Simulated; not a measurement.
# Zn8Te8P, PBE: a self-consistent calculation at fixed positions

Program: an electronic-structure code (development build), plane waves with its own PAW datasets. The cell is a crystal's, with a point defect. It was generated, and needn't be a real material.

## Input

Lengths are in Å, energies in eV and positions fractional. Keys for the starting density, mixing and convergence are left out.

```yaml
crystal:
  lattice:
    - [-3.054984, 6.248687, 3.269485]
    - [6.087034, 0.174405, 6.167226]
    - [3.167589, 6.186887, -3.03328]
  atoms:
    - { symbol: Zn, position: [0.995544, 0.023421, 0.017992] }
    - { symbol: Zn, position: [0.017048, 0.480961, 0.040312] }
    - { symbol: Zn, position: [0.508301, 0.523467, 0.493508] }
    - { symbol: Zn, position: [0.539842, 0.740125, 0.980602] }
    - { symbol: Zn, position: [0.524157, 0.972669, 0.477867] }
    - { symbol: Zn, position: [0.519614, 0.266166, 0.998867] }
    - { symbol: Zn, position: [0.968611, 0.227821, 0.48909] }
    - { symbol: Zn, position: [0.00835, 0.749822, 0.515915] }
    - { symbol: Te, position: [0.134206, 0.212096, 0.145935] }
    - { symbol: Te, position: [0.108409, 0.75479, 0.124989] }
    - { symbol: Te, position: [0.606333, 0.765453, 0.643755] }
    - { symbol: Te, position: [0.622498, 0.007541, 0.132033] }
    - { symbol: Te, position: [0.631311, 0.224763, 0.661981] }
    - { symbol: Te, position: [0.635004, 0.45234, 0.153904] }
    - { symbol: Te, position: [0.161728, 0.489846, 0.601716] }
    - { symbol: Te, position: [0.122085, 0.002039, 0.61377] }
    - { symbol: P, position: [0.779546, 0.978824, 0.464953] }
kpoints:
  mp_grid: { grid: [3, 2, 3], shift: [0.5, 0.0, 0.5] }
magnetization:
  spin_polarized: false
scf:
  occupations: { method: fermi_dirac }
  lower_state_search: "off"
hamiltonian:
  pseudopotentials: { kind: paw }
  xc: pbe
basis:
  ecutwfc: 420
```

## Result

- Free energy: -83146.3419 eV per cell, -4890.9613 eV per atom (its zero depends on the PAW datasets)
- Energy extrapolated to zero smearing: -83146.2865 eV per cell
- Valence electrons: 229
- k-points at the start of the run: 10
- Spin: not polarised

Electrons near each atom are the smooth valence density's integral over a sphere (radii in Å: Zn 1.40, Te 1.40, P 1.39). The spheres may overlap, only waves up to 11 Å⁻¹ are summed, and the values aren't ionic charges.

| Atom | Electrons |
|---|---|
| Zn 1 | 11.32 |
| Zn 2 | 11.06 |
| Zn 3 | 11.28 |
| Zn 4 | 11.11 |
| Zn 5 | 12.04 |
| Zn 6 | 11.50 |
| Zn 7 | 11.42 |
| Zn 8 | 11.18 |
| Te 9 | 14.28 |
| Te 10 | 14.12 |
| Te 11 | 14.37 |
| Te 12 | 14.22 |
| Te 13 | 14.23 |
| Te 14 | 14.24 |
| Te 15 | 14.14 |
| Te 16 | 14.17 |
| P 17 | 5.02 |

Long-wave Fourier components of the smooth valence density, as its integral over the cell times exp(-iG·r), in electrons:

| h k l | d, Å | Re | Im |
|---|---|---|---|
| 0 1 0 | 8.659 | 12.4 | -4.37 |
| 1 0 0 | 7.259 | -1.05 | 9.35 |
| 0 0 1 | 7.166 | -6.44 | -7.66 |
| 1 0 1 | 6.214 | -1.12 | -7.00 |
| 1 1 0 | 5.657 | 8.57 | 4.97 |
| 0 1 1 | 5.556 | -9.86 | -7.33 |
| 0 1 -1 | 5.486 | 2.46 | -9.11 |
| 1 -1 0 | 5.473 | 2.21 | 10.3 |
| 1 1 1 | 5.146 | -3.04 | -0.57 |
| 1 -1 1 | 4.956 | -6.87 | -13.3 |
| 1 0 -1 | 4.428 | -0.86 | 9.66 |
| 0 2 0 | 4.330 | 2.05 | -0.54 |
| 1 1 -1 | 3.962 | 0.48 | -1.48 |
| 1 -1 -1 | 3.922 | 5.86 | -12.7 |

This state isn't known to be the ground state.
